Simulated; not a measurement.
# CaPb3, PBE: a self-consistent calculation at fixed positions

Program: an electronic-structure code (development build), plane waves with its own PAW datasets. The cell is strained, with displaced atoms. It was generated, and needn't be a real material.

## Input

Lengths are in Å, energies in eV and positions fractional. Keys for the starting density, mixing and convergence are left out.

```yaml
crystal:
  lattice:
    - [4.803694, 0.093721, 0.01534]
    - [0.093721, 4.702404, -0.027144]
    - [0.01534, -0.027144, 4.866744]
  atoms:
    - { symbol: Ca, position: [0.992797, 0.004893, 0.994246] }
    - { symbol: Pb, position: [0.057398, 0.468158, 0.540894] }
    - { symbol: Pb, position: [0.56374, 0.948001, 0.503914] }
    - { symbol: Pb, position: [0.503065, 0.501292, 0.956091] }
kpoints:
  mp_grid: { grid: [4, 4, 4], shift: [0.5, 0.5, 0.5] }
magnetization:
  spin_polarized: false
scf:
  occupations: { method: fermi_dirac }
  lower_state_search: "off"
hamiltonian:
  pseudopotentials: { kind: paw }
  xc: pbe
basis:
  ecutwfc: 420
```

## Result

- Free energy: -37536.8803 eV per cell, -9384.2201 eV per atom (its zero depends on the PAW datasets)
- Energy extrapolated to zero smearing: -37536.8608 eV per cell
- Valence electrons: 52
- k-points at the start of the run: 32
- Spin: not polarised

Electrons near each atom are the smooth valence density's integral over a sphere (radii in Å: Ca 1.40, Pb 1.40). The spheres may overlap, only waves up to 11 Å⁻¹ are summed, and the values aren't ionic charges.

| Atom | Electrons |
|---|---|
| Ca 1 | 8.49 |
| Pb 2 | 12.11 |
| Pb 3 | 12.09 |
| Pb 4 | 12.12 |

Long-wave Fourier components of the smooth valence density, as its integral over the cell times exp(-iG·r), in electrons:

| h k l | d, Å | Re | Im |
|---|---|---|---|
| 0 0 1 | 4.866 | -3.17 | 6.18 |
| 1 0 0 | 4.801 | -2.94 | 0.96 |
| 0 1 0 | 4.699 | -3.41 | 1.13 |
| 1 0 1 | 3.429 | -1.30 | -0.19 |
| 1 1 0 | 3.427 | -2.21 | 1.85 |
| 1 0 -1 | 3.406 | -2.53 | 0.29 |
| 0 1 -1 | 3.400 | -2.37 | 2.74 |
| 0 1 1 | 3.361 | -1.64 | -5.12 |
| 1 -1 0 | 3.294 | 1.07 | 10.2 |
| 1 1 -1 | 2.807 | 25.7 | -1.87 |
| 1 1 1 | 2.797 | 25.1 | -1.50 |
| 1 -1 1 | 2.744 | 21.2 | -7.18 |
| 1 -1 -1 | 2.712 | 22.9 | -7.97 |
| 0 0 2 | 2.433 | 20.3 | 0.29 |

This state isn't known to be the ground state.
